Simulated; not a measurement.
# Ga3Mg3La3, PBE: a self-consistent calculation at fixed positions

Program: an electronic-structure code (development build), plane waves with its own PAW datasets. The cell matches entry 7222781 of the Crystallography Open Database, at 1.002 times its volume per atom.

## Input

Lengths are in Å, energies in eV and positions fractional. Keys for the starting density, mixing and convergence are left out.

```yaml
crystal:
  lattice:
    - [7.608394, 0.0, 0.0]
    - [-3.804197, 6.589068, 0.0]
    - [0.0, 0.0, 4.599866]
  atoms:
    - { symbol: Ga, position: [0.3333, 0.6667, 0.5] }
    - { symbol: Ga, position: [0.6667, 0.3333, 0.5] }
    - { symbol: Ga, position: [0.0, 0.0, 0.0] }
    - { symbol: Mg, position: [0.2415, 0.0, 0.5] }
    - { symbol: Mg, position: [0.7585, 0.7585, 0.5] }
    - { symbol: Mg, position: [0.0, 0.2415, 0.5] }
    - { symbol: La, position: [0.57829, 0.0, 0.0] }
    - { symbol: La, position: [0.42171, 0.42171, 0.0] }
    - { symbol: La, position: [0.0, 0.57829, 0.0] }
kpoints:
  mp_grid: { grid: [3, 3, 4], shift: [0.0, 0.0, 0.0] }
magnetization:
  spin_polarized: false
scf:
  occupations: { method: fermi_dirac, width: 0.0175 }
  lower_state_search: "off"
hamiltonian:
  pseudopotentials: { kind: paw }
  xc: pbe
basis:
  ecutwfc: 420
```

## Result

- Free energy: -35875.0608 eV per cell, -3986.1179 eV per atom (its zero depends on the PAW datasets)
- Energy extrapolated to zero smearing: -35875.0569 eV per cell
- Valence electrons: 102
- k-points at the start of the run: 12
- Spin: not polarised

Electrons near each atom are the smooth valence density's integral over a sphere (radii in Å: Ga 1.40, Mg 1.40, La 1.40). The spheres may overlap, only waves up to 11 Å⁻¹ are summed, and the values aren't ionic charges.

| Atom | Electrons |
|---|---|
| Ga 1 | 12.05 |
| Ga 2 | 12.05 |
| Ga 3 | 12.01 |
| Mg 4 | 8.93 |
| Mg 5 | 8.93 |
| Mg 6 | 8.93 |
| La 7 | 8.22 |
| La 8 | 8.22 |
| La 9 | 8.22 |

Long-wave Fourier components of the smooth valence density, as its integral over the cell times exp(-iG·r), in electrons:

| h k l | d, Å | Re | Im |
|---|---|---|---|
| 1 0 0 | 6.589 | 3.41 | 0.00 |
| 0 1 0 | 6.589 | 3.41 | 0.00 |
| 1 -1 0 | 6.589 | 3.39 | 0.00 |
| 0 0 1 | 4.600 | -15.6 | 0.00 |
| 1 1 0 | 3.804 | 17.2 | -4.83 |
| 2 -1 0 | 3.804 | 17.2 | 4.83 |
| 1 -2 0 | 3.804 | 17.2 | -4.83 |
| 1 0 1 | 3.772 | 7.58 | 0.00 |
| 1 0 -1 | 3.772 | 7.58 | 0.00 |
| 0 1 1 | 3.772 | 7.58 | 0.00 |
| 0 1 -1 | 3.772 | 7.58 | 0.00 |
| 1 -1 1 | 3.772 | 7.58 | 0.00 |
| 1 -1 -1 | 3.772 | 7.58 | 0.00 |
| 2 0 0 | 3.295 | 2.29 | 0.00 |

This state isn't known to be the ground state.
